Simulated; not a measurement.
# Pr4Sb4, LDA: a self-consistent calculation at fixed positions

Program: an electronic-structure code (development build), plane waves with its own PAW datasets. The cell is disordered. It was generated, and needn't be a real material.

## Input

Lengths are in Å, energies in eV and positions fractional. Keys for the starting density, mixing and convergence are left out.

```yaml
crystal:
  lattice:
    - [6.494791, -1.00127, 0.69859]
    - [3.967486, 6.4685, -0.181699]
    - [1.032353, 0.554609, 7.428027]
  atoms:
    - { symbol: Pr, position: [0.095558, 0.531979, 0.308003] }
    - { symbol: Pr, position: [0.912714, 0.180332, 0.655093] }
    - { symbol: Pr, position: [0.54808, 0.771428, 0.901957] }
    - { symbol: Pr, position: [0.867997, 0.063726, 0.166338] }
    - { symbol: Sb, position: [0.39188, 0.522453, 0.635153] }
    - { symbol: Sb, position: [0.337911, 0.852936, 0.360183] }
    - { symbol: Sb, position: [0.469128, 0.11235, 0.550793] }
    - { symbol: Sb, position: [0.239355, 0.264048, 0.92791] }
kpoints:
  mp_grid: { grid: [3, 3, 3], shift: [0.5, 0.5, 0.0] }
magnetization:
  spin_polarized: false
scf:
  occupations: { method: fermi_dirac }
  lower_state_search: "off"
hamiltonian:
  pseudopotentials: { kind: paw }
  xc: lda
basis:
  ecutwfc: 420
```

## Result

- Free energy: -52348.3288 eV per cell, -6543.5411 eV per atom (its zero depends on the PAW datasets)
- Energy extrapolated to zero smearing: -52347.1202 eV per cell
- Valence electrons: 112
- k-points at the start of the run: 14
- Spin: not polarised

Electrons near each atom are the smooth valence density's integral over a sphere (radii in Å: Pr 1.40, Sb 1.40). The spheres may overlap, only waves up to 11 Å⁻¹ are summed, and the values aren't ionic charges.

| Atom | Electrons |
|---|---|
| Pr 1 | 10.33 |
| Pr 2 | 10.36 |
| Pr 3 | 10.31 |
| Pr 4 | 10.34 |
| Sb 5 | 13.07 |
| Sb 6 | 13.07 |
| Sb 7 | 13.12 |
| Sb 8 | 13.07 |

Long-wave Fourier components of the smooth valence density, as its integral over the cell times exp(-iG·r), in electrons:

| h k l | d, Å | Re | Im |
|---|---|---|---|
| 0 0 1 | 7.319 | -13.9 | 5.59 |
| 0 1 0 | 7.012 | 9.32 | -10.6 |
| 1 0 0 | 5.981 | -14.3 | -24.6 |
| 1 1 0 | 5.706 | -2.00 | -2.09 |
| 1 0 1 | 5.172 | 10.5 | -9.07 |
| 0 1 1 | 5.132 | 14.2 | -8.30 |
| 1 1 1 | 5.057 | -8.60 | -8.04 |
| 0 1 -1 | 4.998 | -14.3 | 6.21 |
| 1 0 -1 | 4.231 | 11.4 | 21.7 |
| 1 1 -1 | 4.094 | -12.4 | -4.49 |
| 1 -1 0 | 3.896 | -3.53 | 25.2 |
| 1 2 0 | 3.673 | 13.7 | -3.41 |
| 0 0 2 | 3.659 | 2.41 | 0.59 |
| 1 -1 1 | 3.619 | 15.7 | 28.2 |

This state isn't known to be the ground state.
